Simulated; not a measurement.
# Y4S6, r2SCAN: a self-consistent calculation at fixed positions

Program: an electronic-structure code (development build), plane waves with its own PAW datasets. The cell is a known structure type with other elements put in, then strained and with its atoms displaced. It was generated, and needn't be a real material.

## Input

Lengths are in Å, energies in eV and positions fractional. Keys for the starting density, mixing and convergence are left out.

```yaml
crystal:
  lattice:
    - [6.693504, 0.038498, 0.009222]
    - [-3.313412, 5.937447, 0.246538]
    - [-3.327356, 2.226777, 6.254146]
  atoms:
    - { symbol: "Y", position: [0.336044, 0.635083, 0.051874] }
    - { symbol: "Y", position: [0.162399, 0.839106, 0.456303] }
    - { symbol: "Y", position: [0.657706, 0.356967, 0.946576] }
    - { symbol: "Y", position: [0.837105, 0.137772, 0.567308] }
    - { symbol: S, position: [0.529262, 0.732403, 0.753003] }
    - { symbol: S, position: [0.209236, 0.056672, 0.73185] }
    - { symbol: S, position: [0.932241, 0.426217, 0.770674] }
    - { symbol: S, position: [0.445481, 0.284027, 0.223735] }
    - { symbol: S, position: [0.726011, 0.939555, 0.231948] }
    - { symbol: S, position: [0.073272, 0.567929, 0.251158] }
kpoints:
  mp_grid: { grid: [3, 3, 3], shift: [0.5, 0.0, 0.5] }
magnetization:
  spin_polarized: false
scf:
  occupations: { method: fermi_dirac }
  lower_state_search: "off"
hamiltonian:
  pseudopotentials: { kind: paw }
  xc: r2scan
basis:
  ecutwfc: 500
```

## Result

- Free energy: -20896.0231 eV per cell, -2089.6023 eV per atom (its zero depends on the PAW datasets)
- Energy extrapolated to zero smearing: -20896.0231 eV per cell
- Valence electrons: 80
- k-points at the start of the run: 14
- Spin: not polarised

Electrons near each atom are the smooth valence density's integral over a sphere (radii in Å: Y 1.40, S 1.32). The spheres may overlap, only waves up to 11 Å⁻¹ are summed, and the values aren't ionic charges.

| Atom | Electrons |
|---|---|
| Y 1 | 9.01 |
| Y 2 | 8.77 |
| Y 3 | 8.91 |
| Y 4 | 8.85 |
| S 5 | 5.59 |
| S 6 | 5.47 |
| S 7 | 5.52 |
| S 8 | 5.57 |
| S 9 | 5.41 |
| S 10 | 5.47 |

Long-wave Fourier components of the smooth valence density, as its integral over the cell times exp(-iG·r), in electrons:

| h k l | d, Å | Re | Im |
|---|---|---|---|
| 0 0 1 | 6.159 | 1.76 | 1.25 |
| 1 0 0 | 5.656 | -0.24 | -0.98 |
| 1 -1 -1 | 5.600 | 0.84 | -0.04 |
| 0 1 0 | 5.522 | -2.15 | 0.48 |
| 0 1 1 | 5.200 | -12.7 | -0.07 |
| 1 0 -1 | 4.854 | -9.70 | -0.93 |
| 1 -1 0 | 4.830 | -12.2 | 2.03 |
| 1 0 1 | 3.706 | -18.1 | 2.67 |
| 1 -1 -2 | 3.686 | -19.2 | 0.20 |
| 0 1 -1 | 3.506 | -19.5 | -2.57 |
| 1 1 0 | 3.425 | 16.9 | 0.94 |
| 1 -2 -1 | 3.392 | 13.4 | -1.99 |
| 2 -1 -1 | 3.347 | 11.8 | -1.49 |
| 0 1 2 | 3.263 | -1.03 | -2.13 |

This state isn't known to be the ground state.
